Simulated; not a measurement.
# TbO2, r2SCAN: a self-consistent calculation at fixed positions

Program: an electronic-structure code (development build), plane waves with its own PAW datasets. The cell is a known structure type with other elements put in, at an estimated volume. It was generated, and needn't be a real material.

## Input

Lengths are in Å, energies in eV and positions fractional. Keys for the starting density, mixing and convergence are left out.

```yaml
crystal:
  lattice:
    - [0.0, 2.5202411, 2.5202411]
    - [2.5202411, 0.0, 2.5202411]
    - [2.5202411, 2.5202411, 0.0]
  atoms:
    - { symbol: Tb, position: [0.0, 0.0, 0.0], spin: 6.0 }
    - { symbol: O, position: [0.25, 0.25, 0.25] }
    - { symbol: O, position: [0.75, 0.75, 0.75] }
kpoints:
  mp_grid: { grid: [6, 6, 6], shift: [0.0, 0.0, 0.0] }
magnetization:
  spin_polarized: true
scf:
  occupations: { method: gaussian, width: 0.064 }
hamiltonian:
  pseudopotentials: { kind: paw }
  xc: r2scan
basis:
  ecutwfc: 500
```

## Result

- Free energy: -11098.5928 eV per cell, -3699.5309 eV per atom (its zero depends on the PAW datasets)
- Energy extrapolated to zero smearing: -11098.5928 eV per cell
- Valence electrons: 31
- k-points at the start of the run: 16
- Spin: collinear
- Total spin moment of the cell: about 7.0 μB

Electrons near each atom are the smooth valence density's integral over a sphere (radii in Å: Tb 1.40, O 0.95). The spheres may overlap, only waves up to 11 Å⁻¹ are summed, and the values aren't ionic charges. The spin moments are the program's own, from other spheres that don't overlap.

| Atom | Electrons | Spin moment, μB |
|---|---|---|
| Tb 1 | 17.19 | 6.43 |
| O 2 | 5.86 | 0.24 |
| O 3 | 5.86 | 0.24 |

Long-wave Fourier components of the smooth valence density, as its integral over the cell times exp(-iG·r), in electrons:

| h k l | d, Å | Re | Im |
|---|---|---|---|
| 0 0 1 | 2.910 | 11.1 | 0.00 |
| 0 1 0 | 2.910 | 11.1 | 0.00 |
| 1 0 0 | 2.910 | 11.1 | 0.00 |
| 1 1 1 | 2.910 | 11.1 | 0.00 |
| 0 1 1 | 2.520 | 1.72 | 0.00 |
| 1 0 1 | 2.520 | 1.72 | 0.00 |
| 1 1 0 | 2.520 | 1.72 | 0.00 |
| 0 1 -1 | 1.782 | 11.4 | 0.00 |
| 1 0 -1 | 1.782 | 11.4 | 0.00 |
| 1 1 2 | 1.782 | 11.4 | 0.00 |
| 1 2 1 | 1.782 | 11.4 | 0.00 |
| 1 -1 0 | 1.782 | 11.4 | 0.00 |
| 2 1 1 | 1.782 | 11.4 | 0.00 |
| 0 1 2 | 1.520 | 4.59 | 0.00 |

This state isn't known to be the ground state. An open f shell has many self-consistent states, and a run often ends in a higher one.
